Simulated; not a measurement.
# NaRhRb2Te6, r2SCAN: a self-consistent calculation at fixed positions

Program: an electronic-structure code (development build), plane waves with its own PAW datasets. The cell is a known structure type with other elements put in, then strained and with its atoms displaced. It was generated, and needn't be a real material.

## Input

Lengths are in Å, energies in eV and positions fractional. Keys for the starting density, mixing and convergence are left out.

```yaml
crystal:
  lattice:
    - [-0.005984, 5.387895, 5.271002]
    - [5.11037, 0.02692, 5.238098]
    - [5.101534, 5.346154, 0.035756]
  atoms:
    - { symbol: Na, position: [0.467087, 0.511833, 0.509241] }
    - { symbol: Rh, position: [0.007109, 0.018471, 0.989215] }
    - { symbol: Rb, position: [0.271927, 0.249999, 0.231798] }
    - { symbol: Rb, position: [0.783111, 0.705424, 0.768063] }
    - { symbol: Te, position: [0.78458, 0.20431, 0.254132] }
    - { symbol: Te, position: [0.221318, 0.778414, 0.232377] }
    - { symbol: Te, position: [0.292884, 0.757891, 0.777652] }
    - { symbol: Te, position: [0.775236, 0.295305, 0.750393] }
    - { symbol: Te, position: [0.266291, 0.230387, 0.737886] }
    - { symbol: Te, position: [0.792433, 0.741266, 0.232092] }
kpoints:
  mp_grid: { grid: [3, 3, 3], shift: [0.5, 0.0, 0.5] }
magnetization:
  spin_polarized: false
scf:
  occupations: { method: fermi_dirac }
  lower_state_search: "off"
hamiltonian:
  pseudopotentials: { kind: paw }
  xc: r2scan
basis:
  ecutwfc: 500
```

## Result

- Free energy: -56430.3505 eV per cell, -5643.0350 eV per atom (its zero depends on the PAW datasets)
- Energy extrapolated to zero smearing: -56430.2208 eV per cell
- Valence electrons: 140
- k-points at the start of the run: 14
- Spin: not polarised

Electrons near each atom are the smooth valence density's integral over a sphere (radii in Å: Na 1.40, Rh 1.40, Rb 1.40, Te 1.40). The spheres may overlap, only waves up to 11 Å⁻¹ are summed, and the values aren't ionic charges.

| Atom | Electrons |
|---|---|
| Na 1 | 8.61 |
| Rh 2 | 17.07 |
| Rb 3 | 7.49 |
| Rb 4 | 7.52 |
| Te 5 | 14.24 |
| Te 6 | 14.19 |
| Te 7 | 14.18 |
| Te 8 | 14.16 |
| Te 9 | 14.20 |
| Te 10 | 14.10 |

Long-wave Fourier components of the smooth valence density, as its integral over the cell times exp(-iG·r), in electrons:

| h k l | d, Å | Re | Im |
|---|---|---|---|
| 1 0 0 | 6.069 | 13.7 | -2.57 |
| 1 1 1 | 6.060 | 24.0 | -4.86 |
| 0 1 0 | 6.021 | 8.90 | -0.47 |
| 0 0 1 | 6.007 | 12.5 | 1.48 |
| 1 0 1 | 5.353 | 34.4 | -9.10 |
| 1 1 0 | 5.236 | 33.2 | -7.13 |
| 0 1 1 | 5.109 | 34.8 | -3.86 |
| 2 1 1 | 3.768 | 7.23 | -4.27 |
| 0 1 -1 | 3.719 | 7.55 | 10.1 |
| 1 -1 0 | 3.701 | 8.49 | -3.70 |
| 1 1 2 | 3.691 | 11.3 | 10.5 |
| 1 2 1 | 3.658 | 6.99 | -9.26 |
| 1 0 -1 | 3.656 | 8.43 | 6.90 |
| 2 0 1 | 3.221 | -3.48 | -2.04 |

This state isn't known to be the ground state.
